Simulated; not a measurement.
# O8V4, PBE: a self-consistent calculation at fixed positions

Program: an electronic-structure code (development build), plane waves with its own PAW datasets. The cell matches entry 1521122 of the Crystallography Open Database, at 1.000 times its volume per atom.

## Input

Lengths are in Å, energies in eV and positions fractional. Keys for the starting density, mixing and convergence are left out.

```yaml
crystal:
  lattice:
    - [4.5415, 2.8815, 0.0]
    - [4.5415, -2.8815, 0.0]
    - [0.02373, 0.0, -4.53194]
  atoms:
    - { symbol: O, position: [0.122, 0.122, 0.221], spin: 0.0 }
    - { symbol: O, position: [0.878, 0.878, 0.779], spin: 0.0 }
    - { symbol: V, position: [0.265, 0.735, 0.0], spin: 2.0 }
    - { symbol: V, position: [0.735, 0.265, 0.0], spin: 2.0 }
    - { symbol: V, position: [0.24, 0.24, 0.493], spin: 2.0 }
    - { symbol: V, position: [0.76, 0.76, 0.507], spin: 2.0 }
    - { symbol: O, position: [0.371, 0.901, 0.693], spin: 0.0 }
    - { symbol: O, position: [0.099, 0.629, 0.307], spin: 0.0 }
    - { symbol: O, position: [0.629, 0.099, 0.307], spin: 0.0 }
    - { symbol: O, position: [0.901, 0.371, 0.693], spin: 0.0 }
    - { symbol: O, position: [0.608, 0.608, 0.202], spin: 0.0 }
    - { symbol: O, position: [0.392, 0.392, 0.798], spin: 0.0 }
kpoints:
  mp_grid: { grid: [4, 4, 4], shift: [0.0, 0.0, 0.0] }
magnetization:
  spin_polarized: true
scf:
  occupations: { method: fermi_dirac, width: 0.0534 }
hamiltonian:
  pseudopotentials: { kind: paw }
  xc: pbe
basis:
  ecutwfc: 420
```

## Result

- Free energy: -16196.3146 eV per cell, -1349.6929 eV per atom (its zero depends on the PAW datasets)
- Energy extrapolated to zero smearing: -16196.2879 eV per cell
- Valence electrons: 100
- k-points at the start of the run: 24
- Spin: collinear
- Total spin moment of the cell: about 3.9 μB

Electrons near each atom are the smooth valence density's integral over a sphere (radii in Å: O 0.95, V 1.40). The spheres may overlap, only waves up to 11 Å⁻¹ are summed, and the values aren't ionic charges. The spin moments are the program's own, from other spheres that don't overlap.

| Atom | Electrons | Spin moment, μB |
|---|---|---|
| O 1 | 5.81 | -0.03 |
| O 2 | 5.81 | -0.03 |
| V 3 | 13.25 | 0.91 |
| V 4 | 13.25 | 0.91 |
| V 5 | 13.96 | 0.56 |
| V 6 | 13.96 | 0.56 |
| O 7 | 5.75 | -0.04 |
| O 8 | 5.75 | -0.04 |
| O 9 | 5.75 | -0.04 |
| O 10 | 5.75 | -0.04 |
| O 11 | 5.75 | -0.03 |
| O 12 | 5.75 | -0.03 |

Long-wave Fourier components of the smooth valence density, as its integral over the cell times exp(-iG·r), in electrons:

| h k l | d, Å | Re | Im |
|---|---|---|---|
| 1 1 0 | 4.541 | -0.11 | 0.00 |
| 0 0 1 | 4.532 | -2.35 | 0.00 |
| 0 1 1 | 3.321 | -4.47 | 0.00 |
| 1 0 1 | 3.321 | -4.47 | 0.00 |
| 0 1 -1 | 3.312 | -3.91 | 0.00 |
| 1 0 -1 | 3.312 | -3.91 | 0.00 |
| 1 1 1 | 3.216 | 34.9 | 0.00 |
| 1 1 -1 | 3.200 | 36.0 | 0.00 |
| 1 -1 0 | 2.881 | 0.53 | 0.00 |
| 1 2 0 | 2.680 | -7.48 | 0.00 |
| 2 1 0 | 2.680 | -7.48 | 0.00 |
| 0 2 0 | 2.433 | -23.5 | 0.00 |
| 2 0 0 | 2.433 | -23.5 | 0.00 |
| 1 -1 1 | 2.432 | -18.7 | 0.00 |

This state isn't known to be the ground state.
